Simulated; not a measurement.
# Si2Zn2S8Li4, PBE: a self-consistent calculation at fixed positions

Program: an electronic-structure code (development build), plane waves with its own PAW datasets. The cell is a known structure type with other elements put in, then strained and with its atoms displaced. It was generated, and needn't be a real material.

## Input

Lengths are in Å, energies in eV and positions fractional. Keys for the starting density, mixing and convergence are left out.

```yaml
crystal:
  lattice:
    - [6.097235, 0.02501, -0.00563]
    - [0.026266, 6.340686, -0.001473]
    - [-0.100972, -0.002152, 7.801807]
  atoms:
    - { symbol: Si, position: [0.824199, 0.331508, 0.047214] }
    - { symbol: Si, position: [0.334082, 0.69709, 0.548033] }
    - { symbol: Zn, position: [0.294806, 0.158282, 0.754425] }
    - { symbol: Zn, position: [0.802924, 0.768824, 0.266902] }
    - { symbol: S, position: [0.158134, 0.325163, 0.017402] }
    - { symbol: S, position: [0.674118, 0.677052, 0.49939] }
    - { symbol: S, position: [0.717655, 0.172093, 0.830045] }
    - { symbol: S, position: [0.175037, 0.806139, 0.261479] }
    - { symbol: S, position: [0.737994, 0.652699, 0.00192] }
    - { symbol: S, position: [0.165994, 0.342624, 0.572986] }
    - { symbol: S, position: [0.732402, 0.133965, 0.255291] }
    - { symbol: S, position: [0.168135, 0.853077, 0.75319] }
    - { symbol: Li, position: [0.282321, 0.223414, 0.286637] }
    - { symbol: Li, position: [0.793324, 0.847502, 0.772791] }
    - { symbol: Li, position: [0.311766, 0.644304, 0.97212] }
    - { symbol: Li, position: [0.762603, 0.325835, 0.442396] }
kpoints:
  mp_grid: { grid: [3, 3, 3], shift: [0.0, 0.5, 0.0] }
magnetization:
  spin_polarized: false
scf:
  occupations: { method: fermi_dirac, width: 0.0532 }
  lower_state_search: "off"
hamiltonian:
  pseudopotentials: { kind: paw }
  xc: pbe
basis:
  ecutwfc: 420
```

## Result

- Free energy: -15956.1224 eV per cell, -997.2577 eV per atom (its zero depends on the PAW datasets)
- Energy extrapolated to zero smearing: -15956.1224 eV per cell
- Valence electrons: 92
- k-points at the start of the run: 14
- Spin: not polarised

Electrons near each atom are the smooth valence density's integral over a sphere (radii in Å: Si 1.40, Zn 1.40, S 1.32, Li 1.40). The spheres may overlap, only waves up to 11 Å⁻¹ are summed, and the values aren't ionic charges.

| Atom | Electrons |
|---|---|
| Si 1 | 4.27 |
| Si 2 | 3.47 |
| Zn 3 | 11.91 |
| Zn 4 | 11.85 |
| S 5 | 5.59 |
| S 6 | 5.64 |
| S 7 | 5.51 |
| S 8 | 5.27 |
| S 9 | 5.55 |
| S 10 | 5.54 |
| S 11 | 5.58 |
| S 12 | 5.61 |
| Li 13 | 2.72 |
| Li 14 | 3.33 |
| Li 15 | 2.92 |
| Li 16 | 3.38 |

Long-wave Fourier components of the smooth valence density, as its integral over the cell times exp(-iG·r), in electrons:

| h k l | d, Å | Re | Im |
|---|---|---|---|
| 0 0 1 | 7.802 | 1.81 | 0.64 |
| 0 1 0 | 6.340 | 4.31 | 1.50 |
| 1 0 0 | 6.096 | 5.61 | 1.99 |
| 0 1 -1 | 4.921 | -14.5 | -8.45 |
| 0 1 1 | 4.919 | 14.1 | 0.86 |
| 1 0 -1 | 4.836 | -16.6 | 6.81 |
| 1 0 1 | 4.772 | 21.2 | -3.74 |
| 1 1 0 | 4.413 | -14.5 | 0.13 |
| 1 -1 0 | 4.377 | 13.4 | -4.98 |
| 0 0 2 | 3.901 | -16.0 | 4.56 |
| 1 1 -1 | 3.858 | -5.34 | 2.54 |
| 1 -1 -1 | 3.833 | -5.99 | 1.40 |
| 1 1 1 | 3.824 | 6.42 | 0.18 |
| 1 -1 1 | 3.801 | 1.04 | -0.37 |

This state isn't known to be the ground state.
